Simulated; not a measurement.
# In4Ge, a composed functional: a self-consistent calculation at fixed positions

Program: an electronic-structure code (development build), plane waves with its own PAW datasets. The cell is a crystal's, with a point defect. It was generated, and needn't be a real material.

## Input

Lengths are in Å, energies in eV and positions fractional. Keys for the starting density, mixing and convergence are left out.

```yaml
crystal:
  lattice:
    - [1.837727, 5.28314, 2.713264]
    - [5.18821, -1.674729, 2.756648]
    - [1.744484, 1.790593, -2.710238]
  atoms:
    - { symbol: In, position: [0.004171, 0.002339, 0.009973] }
    - { symbol: In, position: [0.004146, 0.507057, 0.492272] }
    - { symbol: In, position: [0.499386, 0.246613, 0.744824] }
    - { symbol: In, position: [0.496402, 0.758001, 0.250382] }
    - { symbol: Ge, position: [0.770561, 0.855078, 0.638243] }
kpoints:
  mp_grid: { grid: [3, 3, 5], shift: [0.0, 0.0, 0.0] }
magnetization:
  spin_polarized: false
scf:
  occupations: { method: tetrahedron }
  lower_state_search: "off"
hamiltonian:
  pseudopotentials: { kind: paw }
  xc: { exchange: b88, correlation: lda }
basis:
  ecutwfc: 420
```

## Result

- Free energy: -27030.1138 eV per cell, -5406.0228 eV per atom (its zero depends on the PAW datasets)
- Valence electrons: 66
- k-points at the start of the run: 23
- Spin: not polarised

Electrons near each atom are the smooth valence density's integral over a sphere (radii in Å: In 1.40, Ge 1.40). The spheres may overlap, only waves up to 11 Å⁻¹ are summed, and the values aren't ionic charges.

| Atom | Electrons |
|---|---|
| In 1 | 11.53 |
| In 2 | 11.59 |
| In 3 | 11.46 |
| In 4 | 11.52 |
| Ge 5 | 13.56 |

Long-wave Fourier components of the smooth valence density, as its integral over the cell times exp(-iG·r), in electrons:

| h k l | d, Å | Re | Im |
|---|---|---|---|
| 0 1 0 | 5.924 | 8.49 | 10.2 |
| 1 0 0 | 5.876 | 1.61 | 11.5 |
| 1 1 0 | 4.774 | -8.87 | 8.72 |
| 1 -1 0 | 3.752 | 8.67 | 5.30 |
| 0 0 1 | 3.561 | -7.21 | 7.17 |
| 1 0 1 | 3.455 | -8.76 | -6.66 |
| 0 1 -1 | 3.226 | 2.08 | -9.82 |
| 1 1 1 | 3.016 | -0.89 | -10.9 |
| 0 2 0 | 2.962 | -2.43 | 9.01 |
| 1 -1 1 | 2.954 | 20.7 | 3.80 |
| 1 2 0 | 2.939 | 20.0 | -2.68 |
| 2 0 0 | 2.938 | 20.3 | 2.10 |
| 2 1 0 | 2.921 | -7.45 | -5.69 |
| 0 1 1 | 2.904 | 19.8 | -0.94 |

This state isn't known to be the ground state.
